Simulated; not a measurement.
# Ge4Au2S8, a composed functional: a self-consistent calculation at fixed positions

Program: an electronic-structure code (development build), plane waves with its own PAW datasets. The cell is a known structure type with other elements put in, then strained and with its atoms displaced. It was generated, and needn't be a real material.

## Input

Lengths are in Å, energies in eV and positions fractional. Keys for the starting density, mixing and convergence are left out.

```yaml
crystal:
  lattice:
    - [-0.018634, 5.192837, 5.187126]
    - [5.158087, 0.004147, 5.164346]
    - [5.188538, 5.200508, -0.026305]
  atoms:
    - { symbol: Ge, position: [0.640093, 0.625002, 0.623833] }
    - { symbol: Ge, position: [0.135853, 0.595923, 0.630696] }
    - { symbol: Ge, position: [0.621041, 0.663312, 0.114753] }
    - { symbol: Ge, position: [0.625823, 0.131604, 0.621518] }
    - { symbol: Au, position: [0.009423, 0.007228, 0.003337] }
    - { symbol: Au, position: [0.258797, 0.253296, 0.230747] }
    - { symbol: S, position: [0.380277, 0.379176, 0.407818] }
    - { symbol: S, position: [0.36876, 0.890565, 0.873045] }
    - { symbol: S, position: [0.409103, 0.379167, 0.830168] }
    - { symbol: S, position: [0.87065, 0.393612, 0.866056] }
    - { symbol: S, position: [0.838495, 0.362336, 0.373738] }
    - { symbol: S, position: [0.845596, 0.876324, 0.877263] }
    - { symbol: S, position: [0.394586, 0.846617, 0.38846] }
    - { symbol: S, position: [0.890577, 0.835669, 0.409852] }
kpoints:
  mp_grid: { grid: [3, 3, 3], shift: [0.0, 0.5, 0.5] }
magnetization:
  spin_polarized: false
scf:
  occupations: { method: fermi_dirac }
  lower_state_search: "off"
hamiltonian:
  pseudopotentials: { kind: paw }
  xc: { exchange: { slater: 0.64, rpw86: 0.36 }, correlation: pbe }
basis:
  ecutwfc: 420
```

## Result

- Free energy: -49810.8172 eV per cell, -3557.9155 eV per atom (its zero depends on the PAW datasets)
- Energy extrapolated to zero smearing: -49810.7054 eV per cell
- Valence electrons: 142
- k-points at the start of the run: 14
- Spin: not polarised

Electrons near each atom are the smooth valence density's integral over a sphere (radii in Å: Ge 1.40, Au 1.40, S 1.32). The spheres may overlap, only waves up to 11 Å⁻¹ are summed, and the values aren't ionic charges.

| Atom | Electrons |
|---|---|
| Ge 1 | 12.86 |
| Ge 2 | 12.99 |
| Ge 3 | 12.94 |
| Ge 4 | 13.04 |
| Au 5 | 18.14 |
| Au 6 | 17.86 |
| S 7 | 5.35 |
| S 8 | 5.47 |
| S 9 | 5.40 |
| S 10 | 5.38 |
| S 11 | 5.30 |
| S 12 | 5.32 |
| S 13 | 5.32 |
| S 14 | 5.33 |

Long-wave Fourier components of the smooth valence density, as its integral over the cell times exp(-iG·r), in electrons:

| h k l | d, Å | Re | Im |
|---|---|---|---|
| 0 0 1 | 6.016 | -1.13 | 4.15 |
| 1 0 0 | 6.004 | -4.16 | 2.18 |
| 1 1 1 | 5.976 | -4.77 | -5.96 |
| 0 1 0 | 5.969 | -2.29 | 1.12 |
| 1 0 1 | 5.195 | 0.31 | -2.29 |
| 1 1 0 | 5.189 | -3.76 | -0.26 |
| 0 1 1 | 5.182 | 6.72 | -2.67 |
| 1 0 -1 | 3.684 | 27.2 | -2.11 |
| 1 1 2 | 3.673 | 27.3 | 4.07 |
| 0 1 -1 | 3.672 | 27.9 | 3.52 |
| 2 1 1 | 3.670 | 27.6 | -6.08 |
| 1 -1 0 | 3.665 | 26.9 | 1.76 |
| 1 2 1 | 3.650 | 25.5 | 0.29 |
| 1 1 -1 | 3.138 | 22.7 | -27.6 |

This state isn't known to be the ground state.
